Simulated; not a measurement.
# C8Lu4AuLi, BLYP: a self-consistent calculation at fixed positions

Program: an electronic-structure code (development build), plane waves with its own PAW datasets. The cell is a known structure type with other elements put in, at an estimated volume. It was generated, and needn't be a real material.

## Input

Lengths are in Å, energies in eV and positions fractional. Keys for the starting density, mixing and convergence are left out.

```yaml
crystal:
  lattice:
    - [-5.501307, 0.0, 0.0]
    - [0.0, -5.495489, 0.0]
    - [0.0, 2.747745, 5.944767]
  atoms:
    - { symbol: C, position: [0.747, 0.7532, 0.0] }
    - { symbol: C, position: [0.253, 0.2468, 0.0] }
    - { symbol: C, position: [0.747, 0.2468, 0.0] }
    - { symbol: C, position: [0.253, 0.7532, 0.0] }
    - { symbol: Lu, position: [0.0, 0.14907, 0.29814] }
    - { symbol: Lu, position: [0.0, 0.85093, 0.70186] }
    - { symbol: Lu, position: [0.5, 0.35036, 0.70072] }
    - { symbol: Lu, position: [0.5, 0.64964, 0.29928] }
    - { symbol: Au, position: [0.5, 0.0, 0.0] }
    - { symbol: C, position: [0.7508, 0.0, 0.5] }
    - { symbol: C, position: [0.2492, 0.5, 0.5] }
    - { symbol: C, position: [0.2492, 0.0, 0.5] }
    - { symbol: C, position: [0.7508, 0.5, 0.5] }
    - { symbol: Li, position: [0.0, 0.5, 0.0] }
kpoints:
  mp_grid: { grid: [3, 4, 3], shift: [0.5, 0.5, 0.0] }
magnetization:
  spin_polarized: false
scf:
  occupations: { method: fermi_dirac }
  lower_state_search: "off"
hamiltonian:
  pseudopotentials: { kind: paw }
  xc: blyp
basis:
  ecutwfc: 420
```

## Result

- Free energy: -74402.6690 eV per cell, -5314.4764 eV per atom (its zero depends on the PAW datasets)
- Energy extrapolated to zero smearing: -74402.5405 eV per cell
- Valence electrons: 154
- k-points at the start of the run: 12
- Spin: not polarised

Electrons near each atom are the smooth valence density's integral over a sphere (radii in Å: C 1.06, Lu 1.40, Au 1.40, Li 1.40). The spheres may overlap, only waves up to 11 Å⁻¹ are summed, and the values aren't ionic charges.

| Atom | Electrons |
|---|---|
| C 1 | 3.69 |
| C 2 | 3.69 |
| C 3 | 3.69 |
| C 4 | 3.69 |
| Lu 5 | 23.23 |
| Lu 6 | 23.23 |
| Lu 7 | 23.23 |
| Lu 8 | 23.23 |
| Au 9 | 18.96 |
| C 10 | 3.64 |
| C 11 | 3.64 |
| C 12 | 3.64 |
| C 13 | 3.64 |
| Li 14 | 3.88 |

Long-wave Fourier components of the smooth valence density, as its integral over the cell times exp(-iG·r), in electrons:

| h k l | d, Å | Re | Im |
|---|---|---|---|
| 0 0 1 | 5.945 | -7.95 | 0.00 |
| 1 0 0 | 5.501 | -13.7 | 0.00 |
| 0 1 0 | 4.988 | 13.5 | 0.00 |
| 0 1 -1 | 4.988 | 13.5 | 0.00 |
| 1 0 1 | 4.038 | -11.9 | 0.00 |
| 1 0 -1 | 4.038 | -11.9 | 0.00 |
| 1 1 0 | 3.695 | 29.6 | 0.00 |
| 1 1 -1 | 3.695 | 29.6 | 0.00 |
| 1 -1 0 | 3.695 | 29.6 | 0.00 |
| 1 -1 1 | 3.695 | 29.6 | 0.00 |
| 0 1 1 | 3.215 | 10.5 | 0.00 |
| 0 1 -2 | 3.215 | 10.4 | 0.00 |
| 0 0 2 | 2.972 | -23.9 | 0.00 |
| 1 1 1 | 2.775 | -74.8 | 0.00 |

This state isn't known to be the ground state.
